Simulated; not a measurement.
# LiEu5Mg2, PBE: a self-consistent calculation at fixed positions

Program: an electronic-structure code (development build), plane waves with its own PAW datasets. The cell is a known structure type with other elements put in, at an estimated volume. It was generated, and needn't be a real material.

## Input

Lengths are in Å, energies in eV and positions fractional. Keys for the starting density, mixing and convergence are left out.

```yaml
crystal:
  lattice:
    - [3.83606523, 3.3875454, 0.0]
    - [3.83606523, -3.3875454, 0.0]
    - [0.14982923, 0.0, -7.27393388]
  atoms:
    - { symbol: Li, position: [0.907, 0.093, 0.0], spin: 0.0 }
    - { symbol: Eu, position: [0.916, 0.084, 0.5], spin: 7.0 }
    - { symbol: Mg, position: [0.88, 0.58, 0.763], spin: 0.0 }
    - { symbol: Mg, position: [0.42, 0.12, 0.237], spin: 0.0 }
    - { symbol: Eu, position: [0.369, 0.631, 0.0], spin: 7.0 }
    - { symbol: Eu, position: [0.383, 0.617, 0.5], spin: 7.0 }
    - { symbol: Eu, position: [0.867, 0.563, 0.232], spin: 7.0 }
    - { symbol: Eu, position: [0.437, 0.133, 0.768], spin: 7.0 }
kpoints:
  mp_grid: { grid: [4, 4, 3], shift: [0.5, 0.5, 0.5] }
magnetization:
  spin_polarized: true
scf:
  occupations: { method: fermi_dirac }
hamiltonian:
  pseudopotentials: { kind: paw }
  xc: pbe
basis:
  ecutwfc: 420
```

## Result

- Free energy: -47882.4287 eV per cell, -5985.3036 eV per atom (its zero depends on the PAW datasets)
- Energy extrapolated to zero smearing: -47882.2573 eV per cell
- Valence electrons: 108
- k-points at the start of the run: 16
- Spin: collinear
- Total spin moment of the cell: about 36.4 μB

Electrons near each atom are the smooth valence density's integral over a sphere (radii in Å: Li 1.40, Eu 1.40, Mg 1.40). The spheres may overlap, only waves up to 11 Å⁻¹ are summed, and the values aren't ionic charges. The spin moments are the program's own, from other spheres that don't overlap.

| Atom | Electrons | Spin moment, μB |
|---|---|---|
| Li 1 | 2.79 | 0.00 |
| Eu 2 | 15.00 | 6.85 |
| Mg 3 | 9.09 | 0.01 |
| Mg 4 | 9.09 | 0.01 |
| Eu 5 | 15.07 | 6.84 |
| Eu 6 | 15.03 | 6.89 |
| Eu 7 | 15.03 | 6.82 |
| Eu 8 | 15.03 | 6.82 |

Long-wave Fourier components of the smooth valence density, as its integral over the cell times exp(-iG·r), in electrons:

| h k l | d, Å | Re | Im |
|---|---|---|---|
| 0 0 1 | 7.274 | -7.50 | 0.00 |
| 0 1 0 | 5.078 | -10.2 | 4.26 |
| 1 0 0 | 5.078 | -10.2 | -4.26 |
| 0 1 1 | 4.191 | -4.12 | 11.5 |
| 1 0 1 | 4.191 | -4.12 | -11.5 |
| 0 1 -1 | 4.137 | -12.6 | -1.29 |
| 1 0 -1 | 4.137 | -12.6 | 1.29 |
| 1 1 0 | 3.835 | 0.76 | 0.00 |
| 0 0 2 | 3.637 | -1.30 | 0.00 |
| 1 1 1 | 3.422 | -17.5 | 0.00 |
| 1 -1 0 | 3.388 | -5.40 | -1.99 |
| 1 1 -1 | 3.364 | -6.67 | 0.00 |
| 1 -1 1 | 3.071 | -6.91 | -9.98 |
| 1 -1 -1 | 3.071 | -6.91 | -9.98 |

This state isn't known to be the ground state.
